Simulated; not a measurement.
# K4P2S8Pd2, BLYP: a self-consistent calculation at fixed positions

Program: an electronic-structure code (development build), plane waves with its own PAW datasets. The cell is a known structure type with other elements put in, at an estimated volume. It was generated, and needn't be a real material.

## Input

Lengths are in Å, energies in eV and positions fractional. Keys for the starting density, mixing and convergence are left out.

```yaml
crystal:
  lattice:
    - [6.513883, 0.0, 0.0]
    - [0.0, 6.744481, 0.0]
    - [-0.443911, 0.0, 9.448089]
  atoms:
    - { symbol: K, position: [0.457, 0.25, 0.8346] }
    - { symbol: K, position: [0.543, 0.75, 0.1654] }
    - { symbol: P, position: [0.2669, 0.25, 0.2804] }
    - { symbol: P, position: [0.7331, 0.75, 0.7196] }
    - { symbol: S, position: [0.307, 0.25, 0.4939] }
    - { symbol: S, position: [0.693, 0.75, 0.5061] }
    - { symbol: S, position: [0.9061, 0.0054, 0.7622] }
    - { symbol: S, position: [0.0939, 0.5054, 0.2378] }
    - { symbol: S, position: [0.0939, 0.9946, 0.2378] }
    - { symbol: S, position: [0.9061, 0.4946, 0.7622] }
    - { symbol: Pd, position: [0.0, 0.5, 0.0] }
    - { symbol: Pd, position: [0.0, 0.0, 0.0] }
    - { symbol: K, position: [0.7959, 0.25, 0.4641] }
    - { symbol: K, position: [0.2041, 0.75, 0.5359] }
    - { symbol: S, position: [0.528, 0.25, 0.1738] }
    - { symbol: S, position: [0.472, 0.75, 0.8262] }
kpoints:
  mp_grid: { grid: [3, 3, 2], shift: [0.5, 0.5, 0.0] }
magnetization:
  spin_polarized: false
scf:
  occupations: { method: fermi_dirac, width: 0.0257 }
  lower_state_search: "off"
hamiltonian:
  pseudopotentials: { kind: paw }
  xc: blyp
basis:
  ecutwfc: 420
```

## Result

- Free energy: -28933.2638 eV per cell, -1808.3290 eV per atom (its zero depends on the PAW datasets)
- Energy extrapolated to zero smearing: -28933.2540 eV per cell
- Valence electrons: 130
- k-points at the start of the run: 8
- Spin: not polarised

Electrons near each atom are the smooth valence density's integral over a sphere (radii in Å: K 1.40, P 1.39, S 1.32, Pd 1.40). The spheres may overlap, only waves up to 11 Å⁻¹ are summed, and the values aren't ionic charges.

| Atom | Electrons |
|---|---|
| K 1 | 7.81 |
| K 2 | 7.81 |
| P 3 | 5.57 |
| P 4 | 5.57 |
| S 5 | 5.48 |
| S 6 | 5.48 |
| S 7 | 5.50 |
| S 8 | 5.50 |
| S 9 | 5.50 |
| S 10 | 5.50 |
| Pd 11 | 17.23 |
| Pd 12 | 17.23 |
| K 13 | 7.84 |
| K 14 | 7.84 |
| S 15 | 5.47 |
| S 16 | 5.47 |

Long-wave Fourier components of the smooth valence density, as its integral over the cell times exp(-iG·r), in electrons:

| h k l | d, Å | Re | Im |
|---|---|---|---|
| 0 0 1 | 9.448 | 20.5 | 0.00 |
| 1 0 0 | 6.507 | 24.5 | 0.00 |
| 0 1 1 | 5.489 | -6.07 | 0.00 |
| 0 1 -1 | 5.489 | 6.07 | 0.00 |
| 1 0 -1 | 5.480 | 30.3 | 0.00 |
| 1 0 1 | 5.245 | 10.8 | 0.00 |
| 0 0 2 | 4.724 | 16.4 | 0.00 |
| 1 1 0 | 4.683 | -3.01 | 0.00 |
| 1 -1 0 | 4.683 | 3.01 | 0.00 |
| 1 1 -1 | 4.253 | -1.21 | 0.00 |
| 1 -1 -1 | 4.253 | 1.21 | 0.00 |
| 1 1 1 | 4.140 | -7.73 | 0.00 |
| 1 -1 1 | 4.140 | 7.73 | 0.00 |
| 1 0 -2 | 3.911 | 26.4 | 0.00 |

This state isn't known to be the ground state.
